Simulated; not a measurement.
# Si2Pr2Cu2, PBEsol: a self-consistent calculation at fixed positions

Program: an electronic-structure code (development build), plane waves with its own PAW datasets. The cell is a known structure type with other elements put in, at an estimated volume. It was generated, and needn't be a real material.

## Input

Lengths are in Å, energies in eV and positions fractional. Keys for the starting density, mixing and convergence are left out.

```yaml
crystal:
  lattice:
    - [4.23762526, 0.0, 0.0]
    - [-2.11881263, 3.66989196, 0.0]
    - [0.0, 0.0, 7.35177827]
  atoms:
    - { symbol: Si, position: [0.3333, 0.6667, 0.75] }
    - { symbol: Si, position: [0.6666, 0.3333, 0.25] }
    - { symbol: Pr, position: [0.0, 0.0, 0.0] }
    - { symbol: Pr, position: [0.0, 0.0, 0.5] }
    - { symbol: Cu, position: [0.3333, 0.6667, 0.25] }
    - { symbol: Cu, position: [0.6666, 0.3333, 0.75] }
kpoints:
  mp_grid: { grid: [5, 5, 3], shift: [0.0, 0.0, 0.0] }
magnetization:
  spin_polarized: false
scf:
  occupations: { method: fermi_dirac }
  lower_state_search: "off"
hamiltonian:
  pseudopotentials: { kind: paw }
  xc: pbesol
basis:
  ecutwfc: 420
```

## Result

- Free energy: -28106.2145 eV per cell, -4684.3691 eV per atom (its zero depends on the PAW datasets)
- Energy extrapolated to zero smearing: -28105.7840 eV per cell
- Valence electrons: 72
- k-points at the start of the run: 18
- Spin: not polarised

Electrons near each atom are the smooth valence density's integral over a sphere (radii in Å: Si 1.40, Pr 1.40, Cu 1.40). The spheres may overlap, only waves up to 11 Å⁻¹ are summed, and the values aren't ionic charges.

| Atom | Electrons |
|---|---|
| Si 1 | 3.46 |
| Si 2 | 3.46 |
| Pr 3 | 10.46 |
| Pr 4 | 10.46 |
| Cu 5 | 18.75 |
| Cu 6 | 18.75 |

Long-wave Fourier components of the smooth valence density, as its integral over the cell times exp(-iG·r), in electrons:

| h k l | d, Å | Re | Im |
|---|---|---|---|
| 0 0 2 | 3.676 | -20.6 | 0.00 |
| 0 1 0 | 3.670 | -3.22 | 0.00 |
| 1 0 0 | 3.670 | -3.23 | -0.01 |
| 1 -1 0 | 3.670 | -3.23 | -0.01 |
| 0 1 1 | 3.284 | 23.8 | 0.00 |
| 0 1 -1 | 3.284 | -23.8 | 0.00 |
| 1 0 1 | 3.284 | -23.8 | -0.01 |
| 1 0 -1 | 3.284 | 23.8 | 0.01 |
| 1 -1 1 | 3.284 | 23.8 | 0.01 |
| 1 -1 -1 | 3.284 | -23.8 | -0.01 |
| 0 1 2 | 2.597 | 22.9 | 0.00 |
| 0 1 -2 | 2.597 | 22.9 | 0.00 |
| 1 0 2 | 2.597 | 22.9 | 0.00 |
| 1 0 -2 | 2.597 | 22.9 | 0.00 |

This state isn't known to be the ground state.
